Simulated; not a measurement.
# N8C4Bi4, LDA: a self-consistent calculation at fixed positions

Program: an electronic-structure code (development build), plane waves with its own PAW datasets. The cell is a known structure type with other elements put in, then strained and with its atoms displaced. It was generated, and needn't be a real material.

## Input

Lengths are in Å, energies in eV and positions fractional. Keys for the starting density, mixing and convergence are left out.

```yaml
crystal:
  lattice:
    - [5.627414, -0.06516, 0.061851]
    - [-0.137666, 12.103559, 0.095773]
    - [0.043072, 0.031568, 3.871488]
  atoms:
    - { symbol: "N", position: [0.427283, 0.14329, 0.47867] }
    - { symbol: "N", position: [0.571578, 0.85549, 0.97917] }
    - { symbol: "N", position: [0.071081, 0.643387, 0.970936] }
    - { symbol: "N", position: [0.925939, 0.354124, 0.479417] }
    - { symbol: C, position: [0.623228, 0.102176, 0.466218] }
    - { symbol: C, position: [0.374813, 0.897675, 0.958569] }
    - { symbol: C, position: [0.879007, 0.601306, 0.954604] }
    - { symbol: C, position: [0.116152, 0.398555, 0.469979] }
    - { symbol: Bi, position: [0.105773, 0.134494, 0.999488] }
    - { symbol: Bi, position: [0.900127, 0.866911, 0.499389] }
    - { symbol: Bi, position: [0.395375, 0.632876, 0.496498] }
    - { symbol: Bi, position: [0.60284, 0.365226, 0.005149] }
    - { symbol: "N", position: [0.828215, 0.061739, 0.453245] }
    - { symbol: "N", position: [0.170287, 0.941694, 0.950054] }
    - { symbol: "N", position: [0.668402, 0.561332, 0.950337] }
    - { symbol: "N", position: [0.328735, 0.439388, 0.448902] }
kpoints:
  mp_grid: { grid: [3, 2, 5], shift: [0.5, 0.0, 0.0] }
magnetization:
  spin_polarized: false
scf:
  occupations: { method: fermi_dirac }
  lower_state_search: "off"
hamiltonian:
  pseudopotentials: { kind: paw }
  xc: lda
basis:
  ecutwfc: 420
```

## Result

- Free energy: -52297.9591 eV per cell, -3268.6224 eV per atom (its zero depends on the PAW datasets)
- Energy extrapolated to zero smearing: -52297.8374 eV per cell
- Valence electrons: 116
- k-points at the start of the run: 16
- Spin: not polarised

Electrons near each atom are the smooth valence density's integral over a sphere (radii in Å: N 1.02, C 1.06, Bi 1.40). The spheres may overlap, only waves up to 11 Å⁻¹ are summed, and the values aren't ionic charges.

| Atom | Electrons |
|---|---|
| N 1 | 5.21 |
| N 2 | 5.17 |
| N 3 | 5.28 |
| N 4 | 5.28 |
| C 5 | 5.13 |
| C 6 | 5.03 |
| C 7 | 5.23 |
| C 8 | 5.19 |
| Bi 9 | 12.61 |
| Bi 10 | 12.60 |
| Bi 11 | 12.59 |
| Bi 12 | 12.60 |
| N 13 | 5.20 |
| N 14 | 5.17 |
| N 15 | 5.18 |
| N 16 | 5.16 |

Long-wave Fourier components of the smooth valence density, as its integral over the cell times exp(-iG·r), in electrons:

| h k l | d, Å | Re | Im |
|---|---|---|---|
| 0 1 0 | 12.100 | 0.04 | -0.30 |
| 0 2 0 | 6.050 | 7.16 | -0.23 |
| 1 0 0 | 5.625 | 0.15 | -0.39 |
| 1 -1 0 | 5.147 | 15.1 | -0.30 |
| 1 1 0 | 5.056 | 15.3 | 0.00 |
| 1 -2 0 | 4.168 | 14.3 | -0.42 |
| 1 2 0 | 4.073 | -14.1 | 0.03 |
| 0 3 0 | 4.033 | 0.12 | 0.49 |
| 0 0 1 | 3.870 | -0.14 | 0.08 |
| 0 1 1 | 3.704 | -4.97 | -4.42 |
| 0 1 -1 | 3.669 | 4.89 | -4.77 |
| 1 -3 0 | 3.314 | -5.13 | 0.13 |
| 0 2 1 | 3.285 | 0.15 | 0.15 |
| 1 3 0 | 3.242 | -4.79 | 0.52 |

This state isn't known to be the ground state.
